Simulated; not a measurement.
# Mn4Co2, PBE0: a self-consistent calculation at fixed positions

Program: an electronic-structure code (development build), plane waves with its own PAW datasets. The cell is a known structure type with other elements put in, at an estimated volume. It was generated, and needn't be a real material.

## Input

Lengths are in Å, energies in eV and positions fractional. Keys for the starting density, mixing and convergence are left out.

```yaml
crystal:
  lattice:
    - [0.0, 3.51400574, 3.51400574]
    - [3.51400574, 0.0, 3.51400574]
    - [3.51400574, 3.51400574, 0.0]
  atoms:
    - { symbol: Mn, position: [0.625, 0.625, 0.625], spin: 4.5 }
    - { symbol: Mn, position: [0.125, 0.625, 0.625], spin: 4.5 }
    - { symbol: Mn, position: [0.625, 0.625, 0.125], spin: 4.5 }
    - { symbol: Mn, position: [0.625, 0.125, 0.625], spin: 4.5 }
    - { symbol: Co, position: [0.0, 0.0, 0.0], spin: 3.0 }
    - { symbol: Co, position: [0.25, 0.25, 0.25], spin: 3.0 }
kpoints:
  mp_grid: { grid: [5, 5, 5], shift: [0, 0, 0] }
magnetization:
  spin_polarized: true
scf:
  occupations: { method: fermi_dirac, width: 0.0622 }
hamiltonian:
  pseudopotentials: { kind: paw }
  xc: pbe0
basis:
  ecutwfc: 420
```

## Result

- Free energy: -25838.9583 eV per cell, -4306.4931 eV per atom (its zero depends on the PAW datasets)
- Energy extrapolated to zero smearing: -25838.9554 eV per cell
- Valence electrons: 94
- k-points at the start of the run: 10
- Spin: collinear
- Total spin moment of the cell: about 11.0 μB

Electrons near each atom are the smooth valence density's integral over a sphere (radii in Å: Mn 1.40, Co 1.39). The spheres may overlap, only waves up to 11 Å⁻¹ are summed, and the values aren't ionic charges. The spin moments are the program's own, from other spheres that don't overlap.

| Atom | Electrons | Spin moment, μB |
|---|---|---|
| Mn 1 | 14.44 | -4.05 |
| Mn 2 | 14.51 | 3.73 |
| Mn 3 | 14.49 | 3.79 |
| Mn 4 | 14.51 | 3.73 |
| Co 5 | 16.16 | 2.00 |
| Co 6 | 16.16 | 2.00 |

Long-wave Fourier components of the smooth valence density, as its integral over the cell times exp(-iG·r), in electrons:

| h k l | d, Å | Re | Im |
|---|---|---|---|
| 0 0 1 | 4.058 | -2.76 | 2.76 |
| 0 1 0 | 4.058 | -2.74 | 2.74 |
| 1 0 0 | 4.058 | -2.74 | 2.74 |
| 1 1 1 | 4.058 | -2.88 | -2.88 |
| 0 1 1 | 3.514 | 0.00 | 0.08 |
| 1 0 1 | 3.514 | 0.00 | 0.09 |
| 1 1 0 | 3.514 | 0.00 | 0.14 |
| 1 2 1 | 2.485 | 22.6 | 0.00 |
| 2 1 1 | 2.485 | 22.6 | 0.00 |
| 0 1 -1 | 2.485 | 22.7 | 0.00 |
| 1 0 -1 | 2.485 | 22.7 | 0.00 |
| 1 1 2 | 2.485 | 22.6 | 0.00 |
| 1 -1 0 | 2.485 | 22.7 | 0.00 |
| 0 1 2 | 2.119 | 21.1 | 21.1 |

This state isn't known to be the ground state.
